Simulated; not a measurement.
# SbO2Gd2, a composed functional: a self-consistent calculation at fixed positions

Program: an electronic-structure code (development build), plane waves with its own PAW datasets. The cell is a known structure type with other elements put in, at an estimated volume. It was generated, and needn't be a real material.

## Input

Lengths are in Å, energies in eV and positions fractional. Keys for the starting density, mixing and convergence are left out.

```yaml
crystal:
  lattice:
    - [0.0, 4.013184, 0.0]
    - [4.013184, 0.0, 0.0]
    - [2.006592, 2.006592, -6.850521]
  atoms:
    - { symbol: Sb, position: [0.0, 0.0, 0.0] }
    - { symbol: O, position: [0.25, 0.75, 0.5] }
    - { symbol: O, position: [0.75, 0.25, 0.5] }
    - { symbol: Gd, position: [0.344, 0.344, 0.312], spin: 7.0 }
    - { symbol: Gd, position: [0.656, 0.656, 0.688], spin: -7.0 }
kpoints:
  mp_grid: { grid: [3, 3, 2], shift: [0, 0, 0] }
magnetization:
  spin_polarized: true
scf:
  occupations: { method: fermi_dirac }
hamiltonian:
  pseudopotentials: { kind: paw }
  xc:
    exchange: hjs_pbesol
    correlation: pbesol
    exx: { coeff: 0.3, omega: 0.287 }
basis:
  ecutwfc: 420
```

## Result

The hybrid ran on the mesh above. Its free energy and density were then corrected to a 5×5×3 mesh, by adding the change that a PBEsol run showed between the two meshes.

- Free energy: -26099.7525 eV per cell, -5219.9505 eV per atom (its zero depends on the PAW datasets)
- Valence electrons: 63
- k-points at the start of the run: 8
- Spin: collinear
- Total spin moment of the cell: about 0.0 μB

Electrons near each atom are the smooth valence density's integral over a sphere (radii in Å: Sb 1.40, O 0.95, Gd 1.40). The spheres may overlap, only waves up to 11 Å⁻¹ are summed, and the values aren't ionic charges. The spin moments are the program's own, from other spheres that don't overlap.

| Atom | Electrons | Spin moment, μB |
|---|---|---|
| Sb 1 | 13.06 | 0.00 |
| O 2 | 5.69 | 0.00 |
| O 3 | 5.69 | 0.00 |
| Gd 4 | 15.54 | 6.92 |
| Gd 5 | 15.54 | -6.92 |

Long-wave Fourier components of the smooth valence density, as its integral over the cell times exp(-iG·r), in electrons:

| h k l | d, Å | Re | Im |
|---|---|---|---|
| 0 0 1 | 6.851 | -10.2 | 0.00 |
| 0 1 0 | 3.851 | -3.07 | 0.00 |
| 0 1 1 | 3.851 | -3.07 | 0.00 |
| 1 0 0 | 3.851 | -3.07 | 0.00 |
| 1 0 1 | 3.851 | -3.07 | 0.00 |
| 0 0 2 | 3.425 | 3.40 | 0.00 |
| 0 1 2 | 3.015 | 29.3 | 0.00 |
| 0 1 -1 | 3.015 | 29.3 | 0.00 |
| 1 0 2 | 3.015 | 29.3 | 0.00 |
| 1 0 -1 | 3.015 | 29.3 | 0.00 |
| 1 1 1 | 2.838 | 19.4 | 0.00 |
| 1 -1 0 | 2.838 | 19.4 | 0.00 |
| 1 1 0 | 2.622 | 9.14 | 0.00 |
| 1 1 2 | 2.622 | 9.14 | 0.00 |

This state isn't known to be the ground state.
